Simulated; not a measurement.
# Ir2B2Y, HSE06: a self-consistent calculation at fixed positions

Program: an electronic-structure code (development build), plane waves with its own PAW datasets. The cell is a known structure type with other elements put in, at an estimated volume. It was generated, and needn't be a real material.

## Input

Lengths are in Å, energies in eV and positions fractional. Keys for the starting density, mixing and convergence are left out.

```yaml
crystal:
  lattice:
    - [0.0, 3.630317, 0.0]
    - [3.630317, 0.0, 0.0]
    - [1.815158, 1.815158, -4.753137]
  atoms:
    - { symbol: Ir, position: [0.75, 0.25, 0.5] }
    - { symbol: Ir, position: [0.25, 0.75, 0.5] }
    - { symbol: B, position: [0.378, 0.378, 0.244] }
    - { symbol: B, position: [0.622, 0.622, 0.756] }
    - { symbol: "Y", position: [0.0, 0.0, 0.0] }
kpoints:
  mp_grid: { grid: [3, 3, 2], shift: [0, 0, 0] }
magnetization:
  spin_polarized: false
scf:
  occupations: { method: fermi_dirac }
hamiltonian:
  pseudopotentials: { kind: paw }
  xc: hse06
basis:
  ecutwfc: 420
```

## Result

The hybrid ran on the mesh above. Its free energy and density were then corrected to a 5×5×4 mesh, by adding the change that a PBE run showed between the two meshes.

- Free energy: -28040.2902 eV per cell, -5608.0580 eV per atom (its zero depends on the PAW datasets)
- Valence electrons: 51
- k-points at the start of the run: 8
- Spin: not polarised

Electrons near each atom are the smooth valence density's integral over a sphere (radii in Å: Ir 1.40, B 1.15, Y 1.40). The spheres may overlap, only waves up to 11 Å⁻¹ are summed, and the values aren't ionic charges.

| Atom | Electrons |
|---|---|
| Ir 1 | 16.73 |
| Ir 2 | 16.73 |
| B 3 | 3.08 |
| B 4 | 3.08 |
| Y 5 | 9.07 |

Long-wave Fourier components of the smooth valence density, as its integral over the cell times exp(-iG·r), in electrons:

| h k l | d, Å | Re | Im |
|---|---|---|---|
| 0 0 1 | 4.753 | -19.2 | 0.00 |
| 0 1 0 | 3.391 | 3.68 | 0.00 |
| 1 0 0 | 3.391 | 3.68 | 0.00 |
| 0 1 1 | 3.391 | 3.68 | 0.00 |
| 1 0 1 | 3.391 | 3.68 | 0.00 |
| 1 -1 0 | 2.567 | -10.4 | 0.00 |
| 1 1 1 | 2.567 | -10.4 | 0.00 |
| 0 1 2 | 2.387 | 4.98 | 0.00 |
| 0 1 -1 | 2.387 | 4.98 | 0.00 |
| 1 0 2 | 2.387 | 4.98 | 0.00 |
| 1 0 -1 | 2.387 | 4.98 | 0.00 |
| 0 0 2 | 2.377 | 17.0 | 0.00 |
| 1 1 0 | 2.259 | 17.5 | 0.00 |
| 1 1 2 | 2.259 | 17.5 | 0.00 |

This state isn't known to be the ground state.
